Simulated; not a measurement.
# RbScS2, PBE: a self-consistent calculation at fixed positions

Program: an electronic-structure code (development build), plane waves with its own PAW datasets. The cell matches entry 2020008 of the Crystallography Open Database, at 0.969 times its volume per atom.

## Input

Lengths are in Å, energies in eV and positions fractional. Keys for the starting density, mixing and convergence are left out.

```yaml
crystal:
  lattice:
    - [1.89499811, 1.09408074, 7.47331561]
    - [-1.89499811, 1.09408074, 7.47331561]
    - [0.0, -2.18815158, 7.47331561]
  atoms:
    - { symbol: Rb, position: [0.0, 0.0, 0.0] }
    - { symbol: Sc, position: [0.5, 0.5, 0.5] }
    - { symbol: S, position: [0.22811, 0.22811, 0.22811] }
    - { symbol: S, position: [0.77189, 0.77189, 0.77189] }
kpoints:
  mp_grid: { grid: [6, 6, 6], shift: [0.0, 0.0, 0.0] }
magnetization:
  spin_polarized: false
scf:
  occupations: { method: fermi_dirac, width: 0.0172 }
  lower_state_search: "off"
hamiltonian:
  pseudopotentials: { kind: paw }
  xc: pbe
basis:
  ecutwfc: 420
```

## Result

- Free energy: -7214.1375 eV per cell, -1803.5344 eV per atom (its zero depends on the PAW datasets)
- Energy extrapolated to zero smearing: -7214.1375 eV per cell
- Valence electrons: 32
- k-points at the start of the run: 32
- Spin: not polarised

Electrons near each atom are the smooth valence density's integral over a sphere (radii in Å: Rb 1.40, Sc 1.40, S 1.32). The spheres may overlap, only waves up to 11 Å⁻¹ are summed, and the values aren't ionic charges.

| Atom | Electrons |
|---|---|
| Rb 1 | 7.51 |
| Sc 2 | 9.57 |
| S 3 | 5.42 |
| S 4 | 5.42 |

Long-wave Fourier components of the smooth valence density, as its integral over the cell times exp(-iG·r), in electrons:

| h k l | d, Å | Re | Im |
|---|---|---|---|
| 1 1 1 | 7.473 | -6.42 | 0.00 |
| 2 2 2 | 3.737 | 7.57 | 0.00 |
| 0 1 0 | 3.248 | -1.20 | 0.00 |
| 1 0 0 | 3.248 | -1.20 | 0.00 |
| 0 0 1 | 3.248 | -1.20 | 0.00 |
| 0 1 1 | 3.150 | 5.33 | 0.00 |
| 1 0 1 | 3.150 | 5.33 | 0.00 |
| 1 1 0 | 3.150 | 5.33 | 0.00 |
| 1 1 2 | 2.832 | 14.0 | 0.00 |
| 1 2 1 | 2.832 | 14.0 | 0.00 |
| 2 1 1 | 2.832 | 14.0 | 0.00 |
| 1 2 2 | 2.648 | 0.51 | 0.00 |
| 2 1 2 | 2.648 | 0.51 | 0.00 |
| 2 2 1 | 2.648 | 0.51 | 0.00 |

This state isn't known to be the ground state.
